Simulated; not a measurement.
# In4Au2Ca2, HSE06: a self-consistent calculation at fixed positions

Program: an electronic-structure code (development build), plane waves with its own PAW datasets. The cell is strained, with displaced atoms. It was generated, and needn't be a real material.

## Input

Lengths are in Å, energies in eV and positions fractional. Keys for the starting density, mixing and convergence are left out.

```yaml
crystal:
  lattice:
    - [4.51027, 0.029229, -0.01465]
    - [2.220715, -5.324611, 0.057505]
    - [0.024388, 0.091646, -7.53649]
  atoms:
    - { symbol: In, position: [0.340027, 0.330301, 0.955387] }
    - { symbol: In, position: [0.591206, 0.731866, 0.437992] }
    - { symbol: In, position: [0.644737, 0.720232, 0.042269] }
    - { symbol: In, position: [0.330301, 0.333978, 0.559977] }
    - { symbol: Au, position: [0.748653, 0.480604, 0.717611] }
    - { symbol: Au, position: [0.214015, 0.590784, 0.227847] }
    - { symbol: Ca, position: [0.02328, 0.890111, 0.725116] }
    - { symbol: Ca, position: [0.947698, 0.129612, 0.243894] }
kpoints:
  mp_grid: { grid: [3, 2, 2], shift: [0, 0, 0] }
magnetization:
  spin_polarized: false
scf:
  occupations: { method: fermi_dirac }
hamiltonian:
  pseudopotentials: { kind: paw }
  xc: hse06
basis:
  ecutwfc: 420
```

## Result

The hybrid ran on the mesh above. Its free energy and density were then corrected to a 4×4×3 mesh, by adding the change that a PBE run showed between the two meshes.

- Free energy: -52349.9619 eV per cell, -6543.7452 eV per atom (its zero depends on the PAW datasets)
- Valence electrons: 110
- k-points at the start of the run: 8
- Spin: not polarised

Electrons near each atom are the smooth valence density's integral over a sphere (radii in Å: In 1.40, Au 1.40, Ca 1.40). The spheres may overlap, only waves up to 11 Å⁻¹ are summed, and the values aren't ionic charges.

| Atom | Electrons |
|---|---|
| In 1 | 11.62 |
| In 2 | 11.66 |
| In 3 | 11.57 |
| In 4 | 11.60 |
| Au 5 | 18.13 |
| Au 6 | 18.15 |
| Ca 7 | 8.42 |
| Ca 8 | 8.42 |

Long-wave Fourier components of the smooth valence density, as its integral over the cell times exp(-iG·r), in electrons:

| h k l | d, Å | Re | Im |
|---|---|---|---|
| 0 0 1 | 7.535 | -1.33 | -0.26 |
| 0 1 0 | 5.338 | -31.9 | 8.60 |
| 0 1 -1 | 4.406 | -11.9 | 4.28 |
| 0 1 1 | 4.307 | 11.6 | -3.26 |
| 1 0 0 | 4.174 | -6.96 | -2.11 |
| 1 1 0 | 4.136 | -1.06 | 0.48 |
| 0 0 2 | 3.767 | -10.6 | -11.5 |
| 1 0 1 | 3.675 | -14.3 | -3.65 |
| 1 1 -1 | 3.631 | -12.2 | 8.09 |
| 1 0 -1 | 3.627 | 15.7 | -0.47 |
| 1 1 1 | 3.620 | 7.75 | 2.29 |
| 0 1 -2 | 3.114 | 5.30 | -9.58 |
| 0 1 2 | 3.043 | 4.16 | 3.81 |
| 1 0 2 | 2.818 | -25.7 | -7.11 |

This state isn't known to be the ground state.
